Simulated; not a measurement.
# Lu6HSb2, r2SCAN: a self-consistent calculation at fixed positions

Program: an electronic-structure code (development build), plane waves with its own PAW datasets. The cell is a known structure type with other elements put in, at an estimated volume. It was generated, and needn't be a real material.

## Input

Lengths are in Å, energies in eV and positions fractional. Keys for the starting density, mixing and convergence are left out.

```yaml
crystal:
  lattice:
    - [3.940903, 6.825843, 0.0]
    - [-3.940903, 6.825843, 0.0]
    - [0.0, 0.0, 4.234422]
  atoms:
    - { symbol: Lu, position: [0.2407, 0.7593, 0.0] }
    - { symbol: Lu, position: [0.7593, 0.0, 0.0] }
    - { symbol: Lu, position: [0.0, 0.2407, 0.0] }
    - { symbol: H, position: [0.0, 0.0, 0.5] }
    - { symbol: Lu, position: [0.6041, 0.3959, 0.5] }
    - { symbol: Lu, position: [0.3959, 0.0, 0.5] }
    - { symbol: Lu, position: [0.0, 0.6041, 0.5] }
    - { symbol: Sb, position: [0.3333, 0.3334, 0.0] }
    - { symbol: Sb, position: [0.6667, 0.6666, 0.0] }
kpoints:
  mp_grid: { grid: [3, 3, 4], shift: [0.0, 0.0, 0.5] }
magnetization:
  spin_polarized: false
scf:
  occupations: { method: gaussian, width: 0.0813 }
  lower_state_search: "off"
hamiltonian:
  pseudopotentials: { kind: paw }
  xc: r2scan
basis:
  ecutwfc: 500
```

## Result

- Free energy: -101479.6597 eV per cell, -11275.5177 eV per atom (its zero depends on the PAW datasets)
- Energy extrapolated to zero smearing: -101479.6374 eV per cell
- Valence electrons: 181
- k-points at the start of the run: 8
- Spin: not polarised

Electrons near each atom are the smooth valence density's integral over a sphere (radii in Å: Lu 1.40, H 0.66, Sb 1.40). The spheres may overlap, only waves up to 11 Å⁻¹ are summed, and the values aren't ionic charges.

| Atom | Electrons |
|---|---|
| Lu 1 | 22.83 |
| Lu 2 | 22.83 |
| Lu 3 | 22.83 |
| H 4 | 0.51 |
| Lu 5 | 22.76 |
| Lu 6 | 22.76 |
| Lu 7 | 22.76 |
| Sb 8 | 13.30 |
| Sb 9 | 13.30 |

Long-wave Fourier components of the smooth valence density, as its integral over the cell times exp(-iG·r), in electrons:

| h k l | d, Å | Re | Im |
|---|---|---|---|
| 0 1 0 | 6.826 | -0.31 | 0.00 |
| 1 1 0 | 6.826 | -0.29 | 0.00 |
| 1 0 0 | 6.826 | -0.29 | 0.00 |
| 0 0 1 | 4.234 | 21.7 | 0.00 |
| 1 2 0 | 3.941 | -20.9 | -5.90 |
| 1 -1 0 | 3.941 | -20.9 | -5.90 |
| 2 1 0 | 3.941 | -20.9 | 5.90 |
| 0 1 1 | 3.598 | 21.1 | 0.00 |
| 0 1 -1 | 3.598 | 21.1 | 0.00 |
| 1 1 1 | 3.598 | 21.2 | 0.00 |
| 1 1 -1 | 3.598 | 21.2 | 0.00 |
| 1 0 1 | 3.598 | 21.2 | 0.00 |
| 1 0 -1 | 3.598 | 21.2 | 0.00 |
| 0 2 0 | 3.413 | 0.58 | 0.00 |

This state isn't known to be the ground state.
